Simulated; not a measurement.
# FeCl2MoO6, PBE +U: a self-consistent calculation at fixed positions

Program: an electronic-structure code (development build), plane waves with its own PAW datasets. The cell is a crystal's, with a point defect. It was generated, and needn't be a real material.

## Input

Lengths are in Å, energies in eV and positions fractional. Keys for the starting density, mixing and convergence are left out.

```yaml
crystal:
  lattice:
    - [-0.066447, 3.960573, 3.927356]
    - [3.709936, 0.039529, 3.821379]
    - [3.634902, 3.779562, 0.114564]
  atoms:
    - { symbol: Fe, position: [0.204692, 0.302951, 0.278375], spin: 4.0 }
    - { symbol: Cl, position: [0.776452, 0.764137, 0.7185] }
    - { symbol: Cl, position: [0.525722, 0.503165, 0.497457] }
    - { symbol: Mo, position: [0.019043, 0.002827, 0.030108], spin: 2.0 }
    - { symbol: O, position: [0.784011, 0.236544, 0.246151] }
    - { symbol: O, position: [0.288642, 0.738741, 0.227123] }
    - { symbol: O, position: [0.255716, 0.763271, 0.721511] }
    - { symbol: O, position: [0.768867, 0.244215, 0.748688] }
    - { symbol: O, position: [0.250522, 0.303081, 0.725147] }
    - { symbol: O, position: [0.756398, 0.826793, 0.214271] }
kpoints:
  mp_grid: { grid: [4, 4, 4], shift: [0.0, 0.0, 0.0] }
magnetization:
  spin_polarized: true
scf:
  occupations: { method: fermi_dirac, width: 0.1106 }
hamiltonian:
  pseudopotentials: { kind: paw }
  xc: pbe
  hubbard:
    projectors: all-electron-ortho-atomic
    sites:
      - { species: Fe, l: d, u_eff: 5.19 }
      - { species: Mo, l: d, u_eff: 0.74 }
total_charge: -2
basis:
  ecutwfc: 420
```

## Result

- Free energy: -14959.1680 eV per cell, -1495.9168 eV per atom (its zero depends on the PAW datasets)
- Energy extrapolated to zero smearing: -14959.0755 eV per cell
- Valence electrons: 82
- k-points at the start of the run: 36
- Spin: collinear
- Total spin moment of the cell: about 3.1 μB

Electrons near each atom are the smooth valence density's integral over a sphere (radii in Å: Fe 1.40, Cl 1.28, Mo 1.40, O 0.95). The spheres may overlap, only waves up to 11 Å⁻¹ are summed, and the values aren't ionic charges. The spin moments are the program's own, from other spheres that don't overlap.

| Atom | Electrons | Spin moment, μB |
|---|---|---|
| Fe 1 | 15.10 | 2.77 |
| Cl 2 | 6.41 | 0.00 |
| Cl 3 | 6.83 | 0.02 |
| Mo 4 | 14.85 | 0.01 |
| O 5 | 5.95 | 0.00 |
| O 6 | 5.79 | 0.01 |
| O 7 | 5.72 | 0.00 |
| O 8 | 5.68 | 0.01 |
| O 9 | 5.72 | 0.02 |
| O 10 | 5.85 | 0.01 |

Long-wave Fourier components of the smooth valence density, as its integral over the cell times exp(-iG·r), in electrons:

| h k l | d, Å | Re | Im |
|---|---|---|---|
| 1 0 0 | 4.508 | 10.6 | -8.14 |
| 1 1 1 | 4.404 | 7.65 | 5.25 |
| 0 1 0 | 4.350 | 2.88 | -7.79 |
| 0 0 1 | 4.234 | 2.03 | -9.85 |
| 1 0 1 | 3.844 | 5.32 | -2.45 |
| 1 1 0 | 3.812 | 6.69 | 1.40 |
| 0 1 1 | 3.704 | 7.03 | 1.97 |
| 2 1 1 | 2.788 | 15.0 | -1.14 |
| 1 -1 0 | 2.719 | 12.9 | 11.0 |
| 1 2 1 | 2.662 | 14.4 | -3.81 |
| 1 0 -1 | 2.651 | 13.4 | 5.30 |
| 0 1 -1 | 2.632 | 15.6 | 2.51 |
| 1 1 2 | 2.618 | 12.9 | -8.68 |
| 2 0 1 | 2.370 | 1.32 | 4.85 |

This state isn't known to be the ground state.
